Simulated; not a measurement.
# TiRb2Cl6, r2SCAN: a self-consistent calculation at fixed positions

Program: an electronic-structure code (development build), plane waves with its own PAW datasets. The cell is strained, with displaced atoms. It was generated, and needn't be a real material.

## Input

Lengths are in Å, energies in eV and positions fractional. Keys for the starting density, mixing and convergence are left out.

```yaml
crystal:
  lattice:
    - [0.07955, 5.068549, 5.217313]
    - [4.855014, 0.032697, 5.264166]
    - [4.800253, 5.060641, 0.087458]
  atoms:
    - { symbol: Ti, position: [0.017292, 0.985146, 0.991143] }
    - { symbol: Rb, position: [0.241148, 0.212887, 0.281761] }
    - { symbol: Rb, position: [0.716819, 0.758378, 0.790516] }
    - { symbol: Cl, position: [0.77354, 0.229514, 0.264783] }
    - { symbol: Cl, position: [0.250815, 0.743559, 0.253003] }
    - { symbol: Cl, position: [0.238909, 0.774795, 0.771673] }
    - { symbol: Cl, position: [0.777204, 0.24933, 0.771284] }
    - { symbol: Cl, position: [0.262148, 0.233167, 0.743432] }
    - { symbol: Cl, position: [0.747485, 0.792835, 0.217809] }
kpoints:
  mp_grid: { grid: [3, 3, 3], shift: [0.5, 0.5, 0.5] }
magnetization:
  spin_polarized: false
scf:
  occupations: { method: fermi_dirac, width: 0.1436 }
  lower_state_search: "off"
hamiltonian:
  pseudopotentials: { kind: paw }
  xc: r2scan
basis:
  ecutwfc: 500
```

## Result

- Free energy: -15579.7004 eV per cell, -1731.0778 eV per atom (its zero depends on the PAW datasets)
- Energy extrapolated to zero smearing: -15579.6987 eV per cell
- Valence electrons: 72
- k-points at the start of the run: 14
- Spin: not polarised

Electrons near each atom are the smooth valence density's integral over a sphere (radii in Å: Ti 1.40, Rb 1.40, Cl 1.28). The spheres may overlap, only waves up to 11 Å⁻¹ are summed, and the values aren't ionic charges.

| Atom | Electrons |
|---|---|
| Ti 1 | 11.06 |
| Rb 2 | 7.45 |
| Rb 3 | 7.45 |
| Cl 4 | 6.21 |
| Cl 5 | 6.21 |
| Cl 6 | 6.35 |
| Cl 7 | 6.25 |
| Cl 8 | 6.21 |
| Cl 9 | 6.23 |

Long-wave Fourier components of the smooth valence density, as its integral over the cell times exp(-iG·r), in electrons:

| h k l | d, Å | Re | Im |
|---|---|---|---|
| 1 1 1 | 5.853 | 11.9 | -0.19 |
| 0 1 0 | 5.803 | 15.6 | 0.74 |
| 1 0 0 | 5.728 | 10.5 | -1.25 |
| 0 0 1 | 5.719 | 12.1 | 0.35 |
| 1 1 0 | 5.195 | 8.03 | -3.14 |
| 1 0 1 | 5.048 | 7.58 | 1.86 |
| 0 1 1 | 4.787 | 7.88 | 4.34 |
| 2 1 1 | 3.635 | 9.60 | 1.11 |
| 0 1 -1 | 3.606 | 9.24 | 5.19 |
| 1 2 1 | 3.568 | 9.44 | 3.06 |
| 1 1 2 | 3.482 | 9.59 | 3.80 |
| 1 0 -1 | 3.474 | 8.63 | 2.67 |
| 1 -1 0 | 3.465 | 8.95 | 0.36 |
| 2 2 1 | 3.133 | 9.70 | 0.10 |

This state isn't known to be the ground state.
